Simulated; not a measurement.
# Pd2Ag2Te8, PBE: a self-consistent calculation at fixed positions

Program: an electronic-structure code (development build), plane waves with its own PAW datasets. The cell is a known structure type with other elements put in, then strained and with its atoms displaced. It was generated, and needn't be a real material.

## Input

Lengths are in Å, energies in eV and positions fractional. Keys for the starting density, mixing and convergence are left out.

```yaml
crystal:
  lattice:
    - [-3.072031, 0.149467, 8.243564]
    - [0.018196, 4.44197, 0.087256]
    - [-8.991451, -0.036368, -0.020694]
  atoms:
    - { symbol: Pd, position: [0.005627, 0.967589, 0.007364] }
    - { symbol: Pd, position: [0.527726, 0.977873, 0.494388] }
    - { symbol: Ag, position: [0.252521, 0.478619, 0.243849] }
    - { symbol: Ag, position: [0.752251, 0.449571, 0.761503] }
    - { symbol: Te, position: [0.97757, 0.076492, 0.724558] }
    - { symbol: Te, position: [0.477087, 0.034841, 0.817979] }
    - { symbol: Te, position: [0.003257, 0.012655, 0.287712] }
    - { symbol: Te, position: [0.479028, 0.001508, 0.199511] }
    - { symbol: Te, position: [0.27304, 0.395813, 0.939388] }
    - { symbol: Te, position: [0.271259, 0.424332, 0.562696] }
    - { symbol: Te, position: [0.782012, 0.587095, 0.042799] }
    - { symbol: Te, position: [0.736494, 0.658124, 0.472439] }
kpoints:
  mp_grid: { grid: [3, 4, 2], shift: [0.0, 0.0, 0.0] }
magnetization:
  spin_polarized: false
scf:
  occupations: { method: fermi_dirac, width: 0.0591 }
  lower_state_search: "off"
hamiltonian:
  pseudopotentials: { kind: paw }
  xc: pbe
basis:
  ecutwfc: 420
```

## Result

- Free energy: -84964.3467 eV per cell, -7080.3622 eV per atom (its zero depends on the PAW datasets)
- Energy extrapolated to zero smearing: -84964.2981 eV per cell
- Valence electrons: 202
- k-points at the start of the run: 14
- Spin: not polarised

Electrons near each atom are the smooth valence density's integral over a sphere (radii in Å: Pd 1.40, Ag 1.40, Te 1.40). The spheres may overlap, only waves up to 11 Å⁻¹ are summed, and the values aren't ionic charges.

| Atom | Electrons |
|---|---|
| Pd 1 | 17.34 |
| Pd 2 | 17.47 |
| Ag 3 | 18.04 |
| Ag 4 | 18.19 |
| Te 5 | 14.09 |
| Te 6 | 14.31 |
| Te 7 | 14.06 |
| Te 8 | 13.99 |
| Te 9 | 14.31 |
| Te 10 | 13.96 |
| Te 11 | 14.02 |
| Te 12 | 14.29 |

Long-wave Fourier components of the smooth valence density, as its integral over the cell times exp(-iG·r), in electrons:

| h k l | d, Å | Re | Im |
|---|---|---|---|
| 0 0 1 | 8.431 | 6.61 | 2.84 |
| 1 0 0 | 8.246 | -2.02 | 0.03 |
| 1 0 1 | 7.297 | 0.55 | -6.14 |
| 1 0 -1 | 5.079 | 38.5 | -3.75 |
| 0 1 0 | 4.439 | 8.03 | -7.71 |
| 1 0 2 | 4.428 | -6.58 | 3.46 |
| 2 0 1 | 4.348 | -1.76 | 7.04 |
| 0 0 2 | 4.216 | -2.69 | 2.01 |
| 2 0 0 | 4.123 | -2.12 | 13.2 |
| 1 1 0 | 3.974 | -24.3 | 3.24 |
| 0 1 -1 | 3.963 | -17.2 | 0.95 |
| 0 1 1 | 3.894 | 16.8 | -10.6 |
| 1 -1 0 | 3.846 | 24.4 | 4.40 |
| 1 1 1 | 3.820 | 32.5 | 6.29 |

This state isn't known to be the ground state.
